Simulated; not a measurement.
# Ho4Au4Ge4, PBE +U: a self-consistent calculation at fixed positions

Program: an electronic-structure code (development build), plane waves with its own PAW datasets. The cell matches entry 1510163 of the Crystallography Open Database, at 0.961 times its volume per atom.

## Input

Lengths are in Å, energies in eV and positions fractional. Keys for the starting density, mixing and convergence are left out.

```yaml
crystal:
  lattice:
    - [4.34313691, 0.0, 7.13750784]
    - [-2.17156845, 3.76126906, 0.0]
    - [4.34313691, 0.0, -7.13750784]
  atoms:
    - { symbol: Ho, position: [0.4814, 0.0, 0.5186], spin: 4.0 }
    - { symbol: Ho, position: [0.9814, 0.0, 0.0186], spin: 4.0 }
    - { symbol: Ho, position: [0.2314, 0.0, 0.7686], spin: 4.0 }
    - { symbol: Ho, position: [0.7314, 0.0, 0.2686], spin: 4.0 }
    - { symbol: Au, position: [0.29165, 0.6667, 0.04165] }
    - { symbol: Au, position: [0.79165, 0.6667, 0.54165] }
    - { symbol: Au, position: [0.2083, 0.3333, 0.4583] }
    - { symbol: Au, position: [0.7083, 0.3333, 0.9583] }
    - { symbol: Ge, position: [0.0019, 0.6667, 0.3314] }
    - { symbol: Ge, position: [0.5019, 0.6667, 0.8314] }
    - { symbol: Ge, position: [0.41855, 0.3333, 0.24805] }
    - { symbol: Ge, position: [0.91855, 0.3333, 0.74805] }
kpoints:
  mp_grid: { grid: [3, 5, 3], shift: [0.5, 0.0, 0.5] }
magnetization:
  spin_polarized: true
scf:
  occupations: { method: fermi_dirac, width: 0.0198 }
hamiltonian:
  pseudopotentials: { kind: paw }
  xc: pbe
  hubbard:
    projectors: all-electron-ortho-atomic
    sites: [{ species: Ho, l: f, u_eff: 4.92 }]
basis:
  ecutwfc: 420
```

## Result

- Free energy: -115061.0896 eV per cell, -9588.4241 eV per atom (its zero depends on the PAW datasets)
- Energy extrapolated to zero smearing: -115061.0874 eV per cell
- Valence electrons: 216
- k-points at the start of the run: 23
- Spin: collinear

Electrons near each atom are the smooth valence density's integral over a sphere (radii in Å: Ho 1.40, Au 1.40, Ge 1.40). The spheres may overlap, only waves up to 11 Å⁻¹ are summed, and the values aren't ionic charges. The spin moments are the program's own, from other spheres that don't overlap.

| Atom | Electrons | Spin moment, μB |
|---|---|---|
| Ho 1 | 18.82 | 4.00 |
| Ho 2 | 18.82 | 4.00 |
| Ho 3 | 18.82 | 4.00 |
| Ho 4 | 18.82 | 4.00 |
| Au 5 | 18.11 | 0.00 |
| Au 6 | 18.11 | 0.00 |
| Au 7 | 18.11 | -0.01 |
| Au 8 | 18.11 | -0.01 |
| Ge 9 | 13.21 | -0.02 |
| Ge 10 | 13.21 | -0.02 |
| Ge 11 | 13.21 | -0.02 |
| Ge 12 | 13.21 | -0.02 |

Long-wave Fourier components of the smooth valence density, as its integral over the cell times exp(-iG·r), in electrons:

| h k l | d, Å | Re | Im |
|---|---|---|---|
| 0 1 0 | 3.761 | 12.0 | 0.00 |
| 1 0 1 | 3.761 | 12.0 | -0.02 |
| 1 -1 1 | 3.761 | 12.0 | -0.02 |
| 2 0 -2 | 3.569 | -23.0 | -8.82 |
| 1 1 -1 | 3.328 | 13.0 | -17.1 |
| 1 -1 -1 | 3.328 | -13.0 | 17.1 |
| 0 0 2 | 3.328 | 13.0 | 17.1 |
| 2 0 0 | 3.328 | -13.0 | 17.1 |
| 0 1 -2 | 3.328 | -13.0 | 17.1 |
| 2 -1 0 | 3.328 | 13.0 | -17.1 |
| 2 1 -2 | 2.589 | 72.2 | 36.4 |
| 2 -1 -2 | 2.589 | 72.2 | 36.4 |
| 3 0 -1 | 2.589 | 72.3 | 36.5 |
| 1 0 -3 | 2.589 | 72.3 | 36.4 |

This state isn't known to be the ground state. An open f shell has many self-consistent states, and a run often ends in a higher one.
